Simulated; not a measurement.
# Ge4Ca2Be4, PBE: a self-consistent calculation at fixed positions

Program: an electronic-structure code (development build), plane waves with its own PAW datasets. The cell is strained, with displaced atoms. It was generated, and needn't be a real material.

## Input

Lengths are in Å, energies in eV and positions fractional. Keys for the starting density, mixing and convergence are left out.

```yaml
crystal:
  lattice:
    - [4.131573, 0.022836, -0.016818]
    - [0.022836, 4.138629, -0.04655]
    - [-0.041502, -0.114868, 10.292343]
  atoms:
    - { symbol: Ge, position: [0.25707, 0.252182, 0.36972] }
    - { symbol: Ge, position: [0.755611, 0.768208, 0.626242] }
    - { symbol: Ca, position: [0.254843, 0.237415, 0.747277] }
    - { symbol: Ca, position: [0.751506, 0.758409, 0.253514] }
    - { symbol: Be, position: [0.254692, 0.240657, 0.107141] }
    - { symbol: Be, position: [0.761123, 0.748625, 0.895285] }
    - { symbol: Ge, position: [0.761883, 0.253154, 0.998261] }
    - { symbol: Ge, position: [0.255773, 0.757702, 0.00373] }
    - { symbol: Be, position: [0.758375, 0.26115, 0.500246] }
    - { symbol: Be, position: [0.251785, 0.757319, 0.504589] }
kpoints:
  mp_grid: { grid: [4, 4, 2], shift: [0.5, 0.0, 0.5] }
magnetization:
  spin_polarized: false
scf:
  occupations: { method: fermi_dirac }
  lower_state_search: "off"
hamiltonian:
  pseudopotentials: { kind: paw }
  xc: pbe
basis:
  ecutwfc: 420
```

## Result

- Free energy: -21186.4660 eV per cell, -2118.6466 eV per atom (its zero depends on the PAW datasets)
- Energy extrapolated to zero smearing: -21186.4329 eV per cell
- Valence electrons: 84
- k-points at the start of the run: 16
- Spin: not polarised

Electrons near each atom are the smooth valence density's integral over a sphere (radii in Å: Ge 1.40, Ca 1.40, Be 1.31). The spheres may overlap, only waves up to 11 Å⁻¹ are summed, and the values aren't ionic charges.

| Atom | Electrons |
|---|---|
| Ge 1 | 12.99 |
| Ge 2 | 13.02 |
| Ca 3 | 8.43 |
| Ca 4 | 8.44 |
| Be 5 | 1.97 |
| Be 6 | 1.94 |
| Ge 7 | 13.11 |
| Ge 8 | 13.11 |
| Be 9 | 1.74 |
| Be 10 | 1.74 |

Long-wave Fourier components of the smooth valence density, as its integral over the cell times exp(-iG·r), in electrons:

| h k l | d, Å | Re | Im |
|---|---|---|---|
| 0 0 1 | 10.290 | 7.13 | -0.37 |
| 0 0 2 | 5.145 | 10.8 | -0.34 |
| 0 1 0 | 4.138 | 2.44 | -0.07 |
| 1 0 0 | 4.131 | 0.27 | -0.01 |
| 0 1 -1 | 3.869 | 2.95 | -1.33 |
| 1 0 -1 | 3.844 | 4.51 | -0.70 |
| 1 0 1 | 3.823 | -3.55 | 0.19 |
| 0 1 1 | 3.810 | -3.80 | 0.94 |
| 0 0 3 | 3.430 | 35.0 | 0.28 |
| 0 1 -2 | 3.260 | -19.7 | 1.90 |
| 1 0 -2 | 3.234 | -17.0 | 1.21 |
| 1 0 2 | 3.209 | 18.1 | -0.18 |
| 0 1 2 | 3.190 | 18.4 | -0.87 |
| 1 1 0 | 2.940 | -10.8 | 0.25 |

This state isn't known to be the ground state.
